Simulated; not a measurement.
# Ti2O4, a composed functional: a self-consistent calculation at fixed positions

Program: an electronic-structure code (development build), plane waves with its own PAW datasets. The cell is strained, with displaced atoms. It was generated, and needn't be a real material.

## Input

Lengths are in Å, energies in eV and positions fractional. Keys for the starting density, mixing and convergence are left out.

```yaml
crystal:
  lattice:
    - [-1.8570796, 1.87729104, 4.70049919]
    - [1.88194048, -1.86180485, 4.7042254]
    - [1.86867596, 1.87340121, -4.69434379]
  atoms:
    - { symbol: Ti, position: [0.98936918, 0.98835629, 0.9850117], spin: 1.0 }
    - { symbol: Ti, position: [0.72903986, 0.25935875, 0.47065219], spin: 1.0 }
    - { symbol: O, position: [0.16798527, 0.17789281, 0.98934296], spin: 0.0 }
    - { symbol: O, position: [0.93659313, 0.45517944, 0.51296891], spin: 0.0 }
    - { symbol: O, position: [0.56751182, 0.08654635, 0.48585799], spin: 0.0 }
    - { symbol: O, position: [0.79118934, 0.81337186, 0.96597958], spin: 0.0 }
kpoints:
  mp_grid: { grid: [3, 3, 4], shift: [0, 0, 0] }
magnetization:
  spin_polarized: true
scf:
  occupations: { method: fermi_dirac }
hamiltonian:
  pseudopotentials: { kind: paw }
  xc:
    exchange: pbe
    correlation: pbe
    exx: [{ coeff: 0.296, omega: 1.099 }, { coeff: 0.038 }]
basis:
  ecutwfc: 420
```

## Result

The hybrid ran on the mesh above. Its free energy and density were then corrected to a 5×5×7 mesh, by adding the change that a PBE run showed between the two meshes.

- Free energy: -7270.6042 eV per cell, -1211.7674 eV per atom (its zero depends on the PAW datasets)
- Valence electrons: 48
- k-points at the start of the run: 19
- Spin: collinear, with every site's spin moment under 0.01 μB

Electrons near each atom are the smooth valence density's integral over a sphere (radii in Å: Ti 1.40, O 0.95). The spheres may overlap, only waves up to 11 Å⁻¹ are summed, and the values aren't ionic charges.

| Atom | Electrons |
|---|---|
| Ti 1 | 13.15 |
| Ti 2 | 13.29 |
| O 3 | 5.93 |
| O 4 | 5.98 |
| O 5 | 5.97 |
| O 6 | 6.00 |

Long-wave Fourier components of the smooth valence density, as its integral over the cell times exp(-iG·r), in electrons:

| h k l | d, Å | Re | Im |
|---|---|---|---|
| 1 1 -1 | 4.702 | -0.24 | 0.31 |
| 0 1 0 | 3.490 | 11.0 | -11.1 |
| 1 0 0 | 3.488 | 10.6 | 12.8 |
| 0 1 -1 | 3.480 | 15.2 | 11.7 |
| 1 0 -1 | 3.477 | 11.8 | -12.9 |
| 0 0 1 | 2.660 | 0.01 | 0.56 |
| 1 -1 0 | 2.644 | 0.12 | -1.41 |
| 1 2 -1 | 2.412 | -2.64 | -0.96 |
| 2 1 -1 | 2.409 | -0.16 | 1.13 |
| 1 2 -2 | 2.401 | -1.59 | 2.68 |
| 2 1 -2 | 2.399 | -1.86 | -1.57 |
| 2 2 -2 | 2.351 | 7.96 | -0.25 |
| 1 1 0 | 2.321 | 1.37 | 1.16 |
| 1 1 -2 | 2.309 | 3.00 | -0.81 |

This state isn't known to be the ground state.
